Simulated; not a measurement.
# Rh2Ge2Sm, PBE: a self-consistent calculation at fixed positions

Program: an electronic-structure code (development build), plane waves with its own PAW datasets. The cell matches entry 1537994 of the Crystallography Open Database, at 1.020 times its volume per atom.

## Input

Lengths are in Å, energies in eV and positions fractional. Keys for the starting density, mixing and convergence are left out.

```yaml
crystal:
  lattice:
    - [-2.07629836, 2.07629836, 5.21842318]
    - [2.07629836, -2.07629836, 5.21842318]
    - [2.07629836, 2.07629836, -5.21842318]
  atoms:
    - { symbol: Rh, position: [0.75, 0.25, 0.5], spin: 1.0 }
    - { symbol: Rh, position: [0.25, 0.75, 0.5], spin: 1.0 }
    - { symbol: Ge, position: [0.375, 0.375, 0.0] }
    - { symbol: Ge, position: [0.625, 0.625, 0.0] }
    - { symbol: Sm, position: [0.0, 0.0, 0.0], spin: -5.0 }
kpoints:
  mp_grid: { grid: [5, 5, 6], shift: [0.0, 0.0, 0.5] }
magnetization:
  spin_polarized: true
scf:
  occupations: { method: fermi_dirac }
hamiltonian:
  pseudopotentials: { kind: paw }
  xc: pbe
basis:
  ecutwfc: 420
```

## Result

- Free energy: -29644.5756 eV per cell, -5928.9151 eV per atom (its zero depends on the PAW datasets)
- Energy extrapolated to zero smearing: -29644.4435 eV per cell
- Valence electrons: 78
- k-points at the start of the run: 75 (the crystal's symmetry wasn't imposed)
- Spin: collinear
- Total spin moment of the cell: about -5.8 μB

Electrons near each atom are the smooth valence density's integral over a sphere (radii in Å: Rh 1.40, Ge 1.40, Sm 1.40). The spheres may overlap, only waves up to 11 Å⁻¹ are summed, and the values aren't ionic charges. The spin moments are the program's own, from other spheres that don't overlap.

| Atom | Electrons | Spin moment, μB |
|---|---|---|
| Rh 1 | 16.48 | 0.00 |
| Rh 2 | 16.48 | 0.00 |
| Ge 3 | 13.41 | 0.01 |
| Ge 4 | 13.41 | 0.01 |
| Sm 5 | 13.76 | -5.58 |

Long-wave Fourier components of the smooth valence density, as its integral over the cell times exp(-iG·r), in electrons:

| h k l | d, Å | Re | Im |
|---|---|---|---|
| 1 1 -1 | 5.218 | -16.3 | 0.00 |
| 0 1 0 | 3.858 | -4.77 | 0.00 |
| 0 1 -1 | 3.858 | -4.77 | 0.00 |
| 1 0 0 | 3.858 | -4.77 | 0.00 |
| 1 0 -1 | 3.858 | -4.77 | 0.00 |
| 0 0 1 | 2.936 | 6.56 | 0.00 |
| 1 -1 0 | 2.936 | 6.56 | 0.00 |
| 2 1 -2 | 2.667 | 20.4 | 0.00 |
| 1 2 -2 | 2.667 | 20.4 | 0.00 |
| 1 2 -1 | 2.667 | 20.4 | 0.00 |
| 2 1 -1 | 2.667 | 20.4 | 0.00 |
| 2 2 -2 | 2.609 | 8.34 | 0.00 |
| 0 2 -1 | 2.559 | 25.7 | 0.00 |
| 1 1 0 | 2.559 | 25.7 | 0.00 |

This state isn't known to be the ground state. An open f shell has many self-consistent states, and a run often ends in a higher one.
